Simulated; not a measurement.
# F2Ni, a composed functional: a self-consistent calculation at fixed positions

Program: an electronic-structure code (development build), plane waves with its own PAW datasets. The cell is a known structure type with other elements put in, at an estimated volume. It was generated, and needn't be a real material.

## Input

Lengths are in Å, energies in eV and positions fractional. Keys for the starting density, mixing and convergence are left out.

```yaml
crystal:
  lattice:
    - [0.0, 3.296435, 0.0]
    - [3.296435, 0.0, 0.0]
    - [1.648217, 1.648217, -2.808874]
  atoms:
    - { symbol: F, position: [0.388, 0.388, 0.224] }
    - { symbol: F, position: [0.612, 0.612, 0.776] }
    - { symbol: Ni, position: [0.0, 0.0, 0.0] }
kpoints:
  mp_grid: { grid: [4, 4, 4], shift: [0, 0, 0] }
magnetization:
  spin_polarized: false
scf:
  occupations: { method: fermi_dirac, width: 0.0194 }
hamiltonian:
  pseudopotentials: { kind: paw }
  xc: { exchange: pbe, correlation: pbe, exx: { coeff: 0.367 } }
basis:
  ecutwfc: 420
```

## Result

The hybrid ran on the mesh above. Its free energy and density were then corrected to a 6×6×6 mesh, by adding the change that a PBE run showed between the two meshes.

- Free energy: -7441.9849 eV per cell, -2480.6616 eV per atom (its zero depends on the PAW datasets)
- Valence electrons: 32
- k-points at the start of the run: 13
- Spin: not polarised

Electrons near each atom are the smooth valence density's integral over a sphere (radii in Å: F 0.96, Ni 1.38). The spheres may overlap, only waves up to 11 Å⁻¹ are summed, and the values aren't ionic charges.

| Atom | Electrons |
|---|---|
| F 1 | 7.12 |
| F 2 | 7.12 |
| Ni 3 | 17.33 |

Long-wave Fourier components of the smooth valence density, as the integral over the cell of the density times exp(-iG·r), in electrons:

| h k l | d, Å | Re | Im |
|---|---|---|---|
| 0 1 0 | 2.843 | 5.68 | 0.00 |
| 0 1 1 | 2.843 | 5.68 | 0.00 |
| 1 0 0 | 2.843 | 5.68 | 0.00 |
| 1 0 1 | 2.843 | 5.68 | 0.00 |
| 0 0 1 | 2.809 | 14.8 | 0.00 |
| 1 1 1 | 2.331 | 21.0 | 0.00 |
| 1 -1 0 | 2.331 | 21.0 | 0.00 |
| 1 1 2 | 1.794 | 10.9 | 0.00 |
| 1 -1 1 | 1.794 | 10.9 | 0.00 |
| 1 -1 -1 | 1.794 | 10.9 | 0.00 |
| 1 1 0 | 1.794 | 10.9 | 0.00 |
| 0 2 1 | 1.648 | 15.0 | 0.00 |
| 2 0 1 | 1.648 | 15.0 | 0.00 |
| 0 1 2 | 1.628 | 12.3 | 0.00 |

This state isn't known to be the ground state. Spin polarisation was switched off, and a magnetic state may lie much lower.
